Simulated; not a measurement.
# Tb2Ru2As2O2, PBE: a self-consistent calculation at fixed positions

Program: an electronic-structure code (development build), plane waves with its own PAW datasets. The cell is strained, with displaced atoms. It was generated, and needn't be a real material.

## Input

Lengths are in Å, energies in eV and positions fractional. Keys for the starting density, mixing and convergence are left out.

```yaml
crystal:
  lattice:
    - [4.269212, -0.120289, 0.167025]
    - [-0.120289, 4.047579, 0.006162]
    - [0.334889, 0.012354, 8.284014]
  atoms:
    - { symbol: Tb, position: [0.260053, 0.251827, 0.136857] }
    - { symbol: Tb, position: [0.763314, 0.72576, 0.869828] }
    - { symbol: Ru, position: [0.7506, 0.245245, 0.500002] }
    - { symbol: Ru, position: [0.256821, 0.76405, 0.502565] }
    - { symbol: As, position: [0.259556, 0.264606, 0.665092] }
    - { symbol: As, position: [0.75803, 0.754089, 0.332899] }
    - { symbol: O, position: [0.750962, 0.237466, 0.00727] }
    - { symbol: O, position: [0.245871, 0.755758, 0.999756] }
kpoints:
  mp_grid: { grid: [4, 5, 2], shift: [0.0, 0.5, 0.5] }
magnetization:
  spin_polarized: false
scf:
  occupations: { method: fermi_dirac }
  lower_state_search: "off"
hamiltonian:
  pseudopotentials: { kind: paw }
  xc: pbe
basis:
  ecutwfc: 420
```

## Result

- Free energy: -42490.1079 eV per cell, -5311.2635 eV per atom (its zero depends on the PAW datasets)
- Energy extrapolated to zero smearing: -42489.2689 eV per cell
- Valence electrons: 112
- k-points at the start of the run: 20
- Spin: not polarised

Electrons near each atom are the smooth valence density's integral over a sphere (radii in Å: Tb 1.40, Ru 1.40, As 1.40, O 0.95). The spheres may overlap, only waves up to 11 Å⁻¹ are summed, and the values aren't ionic charges.

| Atom | Electrons |
|---|---|
| Tb 1 | 16.84 |
| Tb 2 | 16.84 |
| Ru 3 | 15.23 |
| Ru 4 | 15.23 |
| As 5 | 14.36 |
| As 6 | 14.31 |
| O 7 | 5.64 |
| O 8 | 5.63 |

Long-wave Fourier components of the smooth valence density, as its integral over the cell times exp(-iG·r), in electrons:

| h k l | d, Å | Re | Im |
|---|---|---|---|
| 0 0 1 | 8.264 | -8.93 | -0.60 |
| 1 0 0 | 4.253 | -0.11 | -0.01 |
| 0 0 2 | 4.132 | 20.0 | -0.88 |
| 0 1 0 | 4.043 | -1.04 | -0.14 |
| 1 0 1 | 3.911 | 1.01 | 0.90 |
| 1 0 -1 | 3.665 | 0.71 | 0.14 |
| 0 1 1 | 3.641 | -2.47 | -2.03 |
| 0 1 -1 | 3.622 | -1.23 | 2.95 |
| 1 0 2 | 3.089 | -41.4 | 3.49 |
| 1 -1 0 | 3.019 | 14.6 | -3.28 |
| 0 1 2 | 2.899 | -37.4 | 0.08 |
| 1 -1 1 | 2.884 | 15.8 | -2.57 |
| 0 1 -2 | 2.881 | 41.3 | 1.35 |
| 1 0 -2 | 2.853 | 38.7 | -1.85 |

This state isn't known to be the ground state.
